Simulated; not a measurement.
# Ca2I4, r2SCAN: a self-consistent calculation at fixed positions

Program: an electronic-structure code (development build), plane waves with its own PAW datasets. The cell is a crystal's, with a point defect. It was generated, and needn't be a real material.

## Input

Lengths are in Å, energies in eV and positions fractional. Keys for the starting density, mixing and convergence are left out.

```yaml
crystal:
  lattice:
    - [6.540987, 3.893362, -0.226052]
    - [-2.241214, 3.998817, -0.030997]
    - [-0.151516, -0.143084, 7.142887]
  atoms:
    - { symbol: Ca, position: [0.02008, 0.994227, 0.991641] }
    - { symbol: I, position: [0.498094, 0.498329, 0.005473] }
    - { symbol: Ca, position: [0.169076, 0.427614, 0.261075] }
    - { symbol: I, position: [0.664773, 0.992322, 0.222909] }
    - { symbol: I, position: [0.363851, 0.993043, 0.763128] }
    - { symbol: I, position: [0.840482, 0.499729, 0.718095] }
kpoints:
  mp_grid: { grid: [3, 4, 3], shift: [0.5, 0.0, 0.0] }
magnetization:
  spin_polarized: false
scf:
  occupations: { method: fermi_dirac }
  lower_state_search: "off"
hamiltonian:
  pseudopotentials: { kind: paw }
  xc: r2scan
total_charge: 1
basis:
  ecutwfc: 500
```

## Result

- Free energy: -33762.4754 eV per cell, -5627.0792 eV per atom (its zero depends on the PAW datasets)
- Energy extrapolated to zero smearing: -33762.3800 eV per cell
- Valence electrons: 87
- k-points at the start of the run: 19
- Spin: not polarised

Electrons near each atom are the smooth valence density's integral over a sphere (radii in Å: Ca 1.40, I 1.40). The spheres may overlap, only waves up to 11 Å⁻¹ are summed, and the values aren't ionic charges.

| Atom | Electrons |
|---|---|
| Ca 1 | 8.33 |
| I 2 | 15.00 |
| Ca 3 | 8.25 |
| I 4 | 15.01 |
| I 5 | 15.03 |
| I 6 | 15.04 |

Long-wave Fourier components of the smooth valence density, as its integral over the cell times exp(-iG·r), in electrons:

| h k l | d, Å | Re | Im |
|---|---|---|---|
| 1 0 0 | 7.600 | -12.2 | 5.97 |
| 0 0 1 | 7.133 | 23.9 | 6.78 |
| 1 0 -1 | 5.358 | -14.3 | -4.55 |
| 1 0 1 | 5.057 | -5.78 | 0.62 |
| 0 1 0 | 4.582 | 0.94 | -1.77 |
| 1 1 0 | 3.969 | -7.50 | -6.33 |
| 1 -1 0 | 3.881 | -2.33 | -2.91 |
| 0 1 -1 | 3.877 | 3.13 | 5.68 |
| 0 1 1 | 3.834 | -2.41 | -4.78 |
| 2 0 0 | 3.800 | 2.26 | 5.46 |
| 0 0 2 | 3.567 | -21.5 | -5.84 |
| 1 1 -1 | 3.530 | -13.9 | 4.38 |
| 2 0 -1 | 3.437 | 52.9 | -5.85 |
| 1 -1 -1 | 3.437 | -16.3 | 9.86 |

This state isn't known to be the ground state.
